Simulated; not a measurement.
# Lu4S8Mg2, PBE: a self-consistent calculation at fixed positions

Program: an electronic-structure code (development build), plane waves with its own PAW datasets. The cell is strained, with displaced atoms. It was generated, and needn't be a real material.

## Input

Lengths are in Å, energies in eV and positions fractional. Keys for the starting density, mixing and convergence are left out.

```yaml
crystal:
  lattice:
    - [-0.252678, 5.441581, 5.378489]
    - [5.515751, -0.316198, 5.442009]
    - [5.351706, 5.341056, -0.152153]
  atoms:
    - { symbol: Lu, position: [0.617561, 0.626791, 0.628244] }
    - { symbol: Lu, position: [0.125715, 0.643918, 0.604491] }
    - { symbol: Lu, position: [0.625441, 0.626029, 0.119643] }
    - { symbol: Lu, position: [0.625549, 0.118602, 0.624133] }
    - { symbol: S, position: [0.371422, 0.363799, 0.38017] }
    - { symbol: S, position: [0.365397, 0.873549, 0.873034] }
    - { symbol: S, position: [0.379931, 0.379503, 0.867722] }
    - { symbol: S, position: [0.882658, 0.360078, 0.882406] }
    - { symbol: S, position: [0.894082, 0.366341, 0.367452] }
    - { symbol: S, position: [0.878871, 0.87529, 0.87494] }
    - { symbol: S, position: [0.366575, 0.893151, 0.368798] }
    - { symbol: S, position: [0.866146, 0.872418, 0.378506] }
    - { symbol: Mg, position: [0.977248, 0.010441, 0.988751] }
    - { symbol: Mg, position: [0.249648, 0.253102, 0.255305] }
kpoints:
  mp_grid: { grid: [3, 3, 3], shift: [0.5, 0.5, 0.5] }
magnetization:
  spin_polarized: false
scf:
  occupations: { method: fermi_dirac }
  lower_state_search: "off"
hamiltonian:
  pseudopotentials: { kind: paw }
  xc: pbe
basis:
  ecutwfc: 420
```

## Result

- Free energy: -70017.5954 eV per cell, -5001.2568 eV per atom (its zero depends on the PAW datasets)
- Energy extrapolated to zero smearing: -70017.5953 eV per cell
- Valence electrons: 168
- k-points at the start of the run: 14
- Spin: not polarised

Electrons near each atom are the smooth valence density's integral over a sphere (radii in Å: Lu 1.40, S 1.32, Mg 1.40). The spheres may overlap, only waves up to 11 Å⁻¹ are summed, and the values aren't ionic charges.

| Atom | Electrons |
|---|---|
| Lu 1 | 22.76 |
| Lu 2 | 22.73 |
| Lu 3 | 22.69 |
| Lu 4 | 22.72 |
| S 5 | 5.45 |
| S 6 | 5.37 |
| S 7 | 5.39 |
| S 8 | 5.37 |
| S 9 | 5.37 |
| S 10 | 5.50 |
| S 11 | 5.39 |
| S 12 | 5.43 |
| Mg 13 | 9.36 |
| Mg 14 | 9.38 |

Long-wave Fourier components of the smooth valence density, as its integral over the cell times exp(-iG·r), in electrons:

| h k l | d, Å | Re | Im |
|---|---|---|---|
| 0 1 0 | 6.592 | -19.2 | 23.9 |
| 1 0 0 | 6.491 | -22.7 | 22.5 |
| 0 0 1 | 6.341 | -24.1 | 21.9 |
| 1 1 1 | 6.110 | -20.3 | -21.1 |
| 0 1 1 | 5.548 | -2.93 | 0.46 |
| 1 0 1 | 5.534 | -2.55 | 1.85 |
| 1 1 0 | 5.482 | 1.97 | 0.62 |
| 1 -1 0 | 4.075 | 15.8 | 1.93 |
| 0 1 -1 | 3.975 | 15.0 | -4.90 |
| 1 0 -1 | 3.936 | 15.8 | 5.96 |
| 1 2 1 | 3.864 | 15.3 | -3.11 |
| 2 1 1 | 3.819 | 15.1 | 1.86 |
| 1 1 2 | 3.778 | 14.9 | 3.63 |
| 1 -1 1 | 3.439 | 34.6 | -27.7 |

This state isn't known to be the ground state.
